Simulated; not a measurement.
# B3Ti, ωPBEh: a self-consistent calculation at fixed positions

Program: an electronic-structure code (development build), plane waves with its own PAW datasets. The cell is a known structure type with other elements put in, then strained and with its atoms displaced. It was generated, and needn't be a real material.

## Input

Lengths are in Å, energies in eV and positions fractional. Keys for the starting density, mixing and convergence are left out.

```yaml
crystal:
  lattice:
    - [-0.005642, 3.086019, 0.045299]
    - [3.03017, -0.005642, -0.000975]
    - [1.513388, 1.487978, -3.548519]
  atoms:
    - { symbol: B, position: [0.523876, 0.530099, 0.995412] }
    - { symbol: B, position: [0.743695, 0.171774, 0.486102] }
    - { symbol: B, position: [0.254656, 0.706992, 0.539846] }
    - { symbol: Ti, position: [0.978183, 0.946063, 0.038396], spin: 1.0 }
kpoints:
  mp_grid: { grid: [4, 4, 3], shift: [0, 0, 0] }
magnetization:
  spin_polarized: true
scf:
  occupations: { method: fermi_dirac }
hamiltonian:
  pseudopotentials: { kind: paw }
  xc: wpbeh
basis:
  ecutwfc: 420
```

## Result

The hybrid ran on the mesh above. Its free energy and density were then corrected to a 6×6×5 mesh, by adding the change that a PBE run showed between the two meshes.

- Free energy: -2966.7268 eV per cell, -741.6817 eV per atom (its zero depends on the PAW datasets)
- Valence electrons: 21
- k-points at the start of the run: 26
- Spin: collinear, with every site's spin moment under 0.01 μB

Electrons near each atom are the smooth valence density's integral over a sphere (radii in Å: B 1.15, Ti 1.40). The spheres may overlap, only waves up to 11 Å⁻¹ are summed, and the values aren't ionic charges.

| Atom | Electrons |
|---|---|
| B 1 | 2.97 |
| B 2 | 2.87 |
| B 3 | 2.82 |
| Ti 4 | 12.03 |

Long-wave Fourier components of the smooth valence density, as its integral over the cell times exp(-iG·r), in electrons:

| h k l | d, Å | Re | Im |
|---|---|---|---|
| 0 0 1 | 3.570 | 6.50 | -1.72 |
| 1 0 0 | 2.863 | 5.70 | 1.17 |
| 1 0 1 | 2.802 | 6.25 | -0.61 |
| 0 1 1 | 2.790 | 5.05 | 0.67 |
| 0 1 0 | 2.789 | 5.63 | 2.64 |
| 1 -1 0 | 2.166 | 4.63 | -0.53 |
| 1 1 1 | 2.158 | 4.57 | 0.64 |
| 1 0 -1 | 1.911 | 3.64 | 1.71 |
| 0 1 2 | 1.872 | 4.25 | -0.42 |
| 0 1 -1 | 1.871 | 3.30 | 2.50 |
| 1 -1 -1 | 1.869 | 5.17 | -0.02 |
| 1 1 0 | 1.863 | 4.66 | 2.05 |
| 1 0 2 | 1.858 | 3.41 | -1.36 |
| 1 -1 1 | 1.835 | 4.62 | -2.03 |

This state isn't known to be the ground state.
